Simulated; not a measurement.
# Ir2O4, PBE: a self-consistent calculation at fixed positions

Program: an electronic-structure code (development build), plane waves with its own PAW datasets. The cell is a known structure type with other elements put in, at an estimated volume. It was generated, and needn't be a real material.

## Input

Lengths are in Å, energies in eV and positions fractional. Keys for the starting density, mixing and convergence are left out.

```yaml
crystal:
  lattice:
    - [4.72427135, 0.0, 0.0]
    - [0.0, 4.72427135, 0.0]
    - [0.0, 0.0, 3.10550769]
  atoms:
    - { symbol: Ir, position: [0.0, 0.0, 0.0], spin: 5.0 }
    - { symbol: Ir, position: [0.5, 0.5, 0.5], spin: 5.0 }
    - { symbol: O, position: [0.304, 0.304, 0.0] }
    - { symbol: O, position: [0.696, 0.696, 0.0] }
    - { symbol: O, position: [0.804, 0.196, 0.5] }
    - { symbol: O, position: [0.196, 0.804, 0.5] }
kpoints:
  mp_grid: { grid: [4, 4, 6], shift: [0.5, 0.5, 0.0] }
magnetization:
  spin_polarized: true
scf:
  occupations: { method: fermi_dirac }
hamiltonian:
  pseudopotentials: { kind: paw }
  xc: pbe
basis:
  ecutwfc: 420
```

## Result

- Free energy: -26135.0071 eV per cell, -4355.8345 eV per atom (its zero depends on the PAW datasets)
- Energy extrapolated to zero smearing: -26134.9470 eV per cell
- Valence electrons: 58
- k-points at the start of the run: 12
- Spin: collinear, with every site's spin moment under 0.01 μB

Electrons near each atom are the smooth valence density's integral over a sphere (radii in Å: Ir 1.40, O 0.95). The spheres may overlap, only waves up to 11 Å⁻¹ are summed, and the values aren't ionic charges.

| Atom | Electrons |
|---|---|
| Ir 1 | 16.24 |
| Ir 2 | 16.24 |
| O 3 | 5.69 |
| O 4 | 5.69 |
| O 5 | 5.69 |
| O 6 | 5.69 |

Long-wave Fourier components of the smooth valence density, as its integral over the cell times exp(-iG·r), in electrons:

| h k l | d, Å | Re | Im |
|---|---|---|---|
| 1 1 0 | 3.341 | 23.4 | 0.00 |
| 1 -1 0 | 3.341 | 23.4 | 0.00 |
| 0 1 1 | 2.595 | 11.5 | 0.00 |
| 0 1 -1 | 2.595 | 11.5 | 0.00 |
| 1 0 1 | 2.595 | 11.5 | 0.00 |
| 1 0 -1 | 2.595 | 11.5 | 0.00 |
| 0 2 0 | 2.362 | 3.73 | 0.00 |
| 2 0 0 | 2.362 | 3.73 | 0.00 |
| 1 1 1 | 2.275 | -12.3 | 0.00 |
| 1 1 -1 | 2.275 | -12.3 | 0.00 |
| 1 -1 1 | 2.275 | 12.3 | 0.00 |
| 1 -1 -1 | 2.275 | 12.3 | 0.00 |
| 1 2 0 | 2.113 | 7.62 | 0.00 |
| 1 -2 0 | 2.113 | -7.62 | 0.00 |

This state isn't known to be the ground state.
